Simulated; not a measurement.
# Ge4Ca2Cu4, PBE: a self-consistent calculation at fixed positions

Program: an electronic-structure code (development build), plane waves with its own PAW datasets. The cell is a slab in vacuum. It was generated, and needn't be a real material.

## Input

Lengths are in Å, energies in eV and positions fractional. Keys for the starting density, mixing and convergence are left out.

```yaml
crystal:
  lattice:
    - [8.37549, 0.0, 0.0]
    - [0.903692, 3.994962, 0.0]
    - [0.0, 0.0, 12.762664]
  atoms:
    - { symbol: Ge, position: [0.512464, 0.25237, 0.148924] }
    - { symbol: Ge, position: [0.917656, 0.986364, 0.340281] }
    - { symbol: Ge, position: [0.940428, 0.558216, 0.058958] }
    - { symbol: Ge, position: [0.346257, 0.27924, 0.27137] }
    - { symbol: Ca, position: [0.210743, 0.859071, 0.106032] }
    - { symbol: Ca, position: [0.620789, 0.650735, 0.312153] }
    - { symbol: Cu, position: [0.596427, 0.65725, 0.058822] }
    - { symbol: Cu, position: [0.029184, 0.438216, 0.268543] }
    - { symbol: Cu, position: [0.819552, 0.095194, 0.163755] }
    - { symbol: Cu, position: [0.223519, 0.898825, 0.368863] }
kpoints:
  mp_grid: { grid: [3, 5, 1], shift: [0.5, 0.5, 0.0] }
magnetization:
  spin_polarized: false
scf:
  occupations: { method: fermi_dirac }
  lower_state_search: "off"
hamiltonian:
  pseudopotentials: { kind: paw }
  xc: pbe
basis:
  ecutwfc: 420
```

## Result

- Free energy: -47312.4511 eV per cell, -4731.2451 eV per atom (its zero depends on the PAW datasets)
- Energy extrapolated to zero smearing: -47312.3711 eV per cell
- Valence electrons: 152
- k-points at the start of the run: 8
- Spin: not polarised

Electrons near each atom are the smooth valence density's integral over a sphere (radii in Å: Ge 1.40, Ca 1.40, Cu 1.40). The spheres may overlap, only waves up to 11 Å⁻¹ are summed, and the values aren't ionic charges.

| Atom | Electrons |
|---|---|
| Ge 1 | 13.47 |
| Ge 2 | 12.96 |
| Ge 3 | 12.72 |
| Ge 4 | 13.33 |
| Ca 5 | 8.43 |
| Ca 6 | 8.45 |
| Cu 7 | 18.37 |
| Cu 8 | 18.52 |
| Cu 9 | 18.53 |
| Cu 10 | 18.32 |

Long-wave Fourier components of the smooth valence density, as its integral over the cell times exp(-iG·r), in electrons:

| h k l | d, Å | Re | Im |
|---|---|---|---|
| 0 0 1 | 12.763 | 27.7 | -111 |
| 1 0 0 | 8.169 | 12.5 | 4.64 |
| 1 0 1 | 6.880 | -12.4 | 12.0 |
| 1 0 -1 | 6.880 | -10.5 | 37.2 |
| 0 0 2 | 6.381 | -30.1 | -14.0 |
| 1 0 2 | 5.029 | 16.0 | 24.4 |
| 1 0 -2 | 5.029 | -39.7 | -6.84 |
| 0 0 3 | 4.254 | 23.1 | -19.0 |
| 2 0 0 | 4.085 | 10.6 | 2.15 |
| 0 1 0 | 3.995 | 1.33 | 1.36 |
| 1 1 0 | 3.949 | 5.75 | -6.68 |
| 2 0 1 | 3.890 | 22.2 | -10.2 |
| 2 0 -1 | 3.890 | 8.32 | 2.19 |
| 0 1 1 | 3.812 | -29.7 | -3.12 |

This state isn't known to be the ground state.
